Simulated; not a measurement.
# RbSiH4, r2SCAN: a self-consistent calculation at fixed positions

Program: an electronic-structure code (development build), plane waves with its own PAW datasets. The cell is disordered. It was generated, and needn't be a real material.

## Input

Lengths are in Å, energies in eV and positions fractional. Keys for the starting density, mixing and convergence are left out.

```yaml
crystal:
  lattice:
    - [4.407449, 0.213177, 0.732072]
    - [0.735022, 3.739591, 1.102029]
    - [0.92578, 0.291931, 4.230945]
  atoms:
    - { symbol: Rb, position: [0.954202, 0.806802, 0.889654] }
    - { symbol: Si, position: [0.451522, 0.380097, 0.448508] }
    - { symbol: H, position: [0.730523, 0.990021, 0.411632] }
    - { symbol: H, position: [0.531743, 0.777765, 0.56039] }
    - { symbol: H, position: [0.655639, 0.461251, 0.684584] }
    - { symbol: H, position: [0.034665, 0.442332, 0.50732] }
kpoints:
  mp_grid: { grid: [5, 5, 5], shift: [0.0, 0.5, 0.5] }
magnetization:
  spin_polarized: false
scf:
  occupations: { method: gaussian, width: 0.2994 }
  lower_state_search: "off"
hamiltonian:
  pseudopotentials: { kind: paw }
  xc: r2scan
basis:
  ecutwfc: 500
```

## Result

- Free energy: -3976.4930 eV per cell, -662.7488 eV per atom (its zero depends on the PAW datasets)
- Energy extrapolated to zero smearing: -3976.4689 eV per cell
- Valence electrons: 17
- k-points at the start of the run: 63
- Spin: not polarised

Electrons near each atom are the smooth valence density's integral over a sphere (radii in Å: Rb 1.40, Si 1.40, H 0.66). The spheres may overlap, only waves up to 11 Å⁻¹ are summed, and the values aren't ionic charges.

| Atom | Electrons |
|---|---|
| Rb 1 | 7.63 |
| Si 2 | 3.36 |
| H 3 | 0.66 |
| H 4 | 0.63 |
| H 5 | 0.63 |
| H 6 | 0.65 |

Long-wave Fourier components of the smooth valence density, as its integral over the cell times exp(-iG·r), in electrons:

| h k l | d, Å | Re | Im |
|---|---|---|---|
| 1 0 0 | 4.100 | 3.03 | 2.49 |
| 0 0 1 | 3.837 | 0.08 | 3.49 |
| 0 1 0 | 3.635 | 0.00 | 4.02 |
| 1 0 1 | 3.355 | 3.70 | 3.45 |
| 0 1 1 | 3.163 | -0.65 | 4.03 |
| 1 1 1 | 3.162 | -1.06 | 3.05 |
| 1 1 0 | 2.958 | 0.33 | 4.40 |
| 1 -1 0 | 2.532 | 2.05 | -1.79 |
| 1 0 -1 | 2.454 | 3.38 | -1.48 |
| 0 1 -1 | 2.311 | 2.75 | 1.88 |
| 1 -1 -1 | 2.138 | -0.35 | -3.34 |
| 2 1 1 | 2.137 | -1.68 | 1.43 |
| 1 1 2 | 2.125 | -4.03 | 0.57 |
| 2 0 1 | 2.091 | 0.57 | 2.89 |

This state isn't known to be the ground state.
